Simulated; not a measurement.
# CoAlF5, PBE with spin-orbit coupling: a self-consistent calculation at fixed positions

Program: an electronic-structure code (development build), plane waves with its own PAW datasets. The cell is a known structure type with other elements put in, then strained and with its atoms displaced. It was generated, and needn't be a real material.

## Input

Lengths are in Å, energies in eV and positions fractional. Keys for the starting density, mixing and convergence are left out.

```yaml
crystal:
  lattice:
    - [0.069853, 0.017116, 3.682078]
    - [3.915214, -3.212761, 1.899053]
    - [3.738138, 3.084348, -1.75318]
  atoms:
    - { symbol: Co, position: [0.001861, 0.004611, 0.981789], spin: 3, spin_axis: [-0.66743, 0.73877, 0.09354] }
    - { symbol: Al, position: [0.003384, 0.514874, 0.507176] }
    - { symbol: F, position: [0.079119, 0.724428, 0.773367] }
    - { symbol: F, position: [0.972199, 0.244584, 0.243374] }
    - { symbol: F, position: [0.492591, 0.542808, 0.459102] }
    - { symbol: F, position: [0.754965, 0.799369, 0.19183] }
    - { symbol: F, position: [0.226978, 0.181858, 0.762743] }
kpoints:
  mp_grid: { grid: [6, 4, 4], shift: [0.5, 0.5, 0.0] }
magnetization:
  noncollinear: true
  spin_orbit: true
scf:
  occupations: { method: fermi_dirac, width: 0.0111 }
hamiltonian:
  pseudopotentials: { kind: paw_fr }
  xc: pbe
basis:
  ecutwfc: 420
```

## Result

- Free energy: -9710.0234 eV per cell, -1387.1462 eV per atom (its zero depends on the PAW datasets)
- Energy extrapolated to zero smearing: -9710.0234 eV per cell
- Valence electrons: 55
- k-points at the start of the run: 96
- Spin: spinor wavefunctions
- Total spin moment of the cell: about (-3.0, 0.5, -0.1) μB

Electrons near each atom are the smooth valence density's integral over a sphere (radii in Å: Co 1.39, Al 1.40, F 0.96). The spheres may overlap, only waves up to 11 Å⁻¹ are summed, and the values aren't ionic charges. The spin moments are the program's own, under a smooth weight round each atom that overlaps its neighbours', so an atom can show some of a neighbour's spin and they needn't add up to the total.

| Atom | Electrons | Spin moment (x, y, z), μB |
|---|---|---|
| Co 1 | 16.40 | -2.55, 0.41, -0.11 |
| Al 2 | 3.50 | -0.02, 0.00, 0.00 |
| F 3 | 6.77 | -0.18, 0.03, -0.01 |
| F 4 | 6.72 | -0.19, 0.03, -0.01 |
| F 5 | 6.79 | -0.01, 0.00, 0.00 |
| F 6 | 6.74 | -0.13, 0.02, -0.01 |
| F 7 | 6.74 | -0.17, 0.03, -0.01 |

Long-wave Fourier components of the smooth valence density, as its integral over the cell times exp(-iG·r), in electrons:

| h k l | d, Å | Re | Im |
|---|---|---|---|
| 0 1 0 | 4.951 | 11.0 | 1.61 |
| 0 0 1 | 4.788 | 11.1 | 0.35 |
| 0 1 1 | 3.823 | 19.9 | 2.81 |
| 1 1 0 | 3.367 | 10.9 | -3.20 |
| 1 0 -1 | 3.267 | 4.26 | -1.63 |
| 1 0 0 | 3.193 | 19.1 | -2.03 |
| 1 1 -1 | 3.165 | 11.9 | 0.71 |
| 0 1 -1 | 3.156 | 19.5 | -2.22 |
| 1 2 0 | 2.500 | -9.67 | -0.05 |
| 0 2 0 | 2.475 | -1.18 | -5.91 |
| 1 1 1 | 2.470 | -0.45 | 2.31 |
| 1 -1 -1 | 2.432 | -3.13 | 0.67 |
| 0 0 2 | 2.394 | -2.57 | 3.36 |
| 0 2 1 | 2.392 | 11.1 | 3.20 |

This state isn't known to be the ground state.
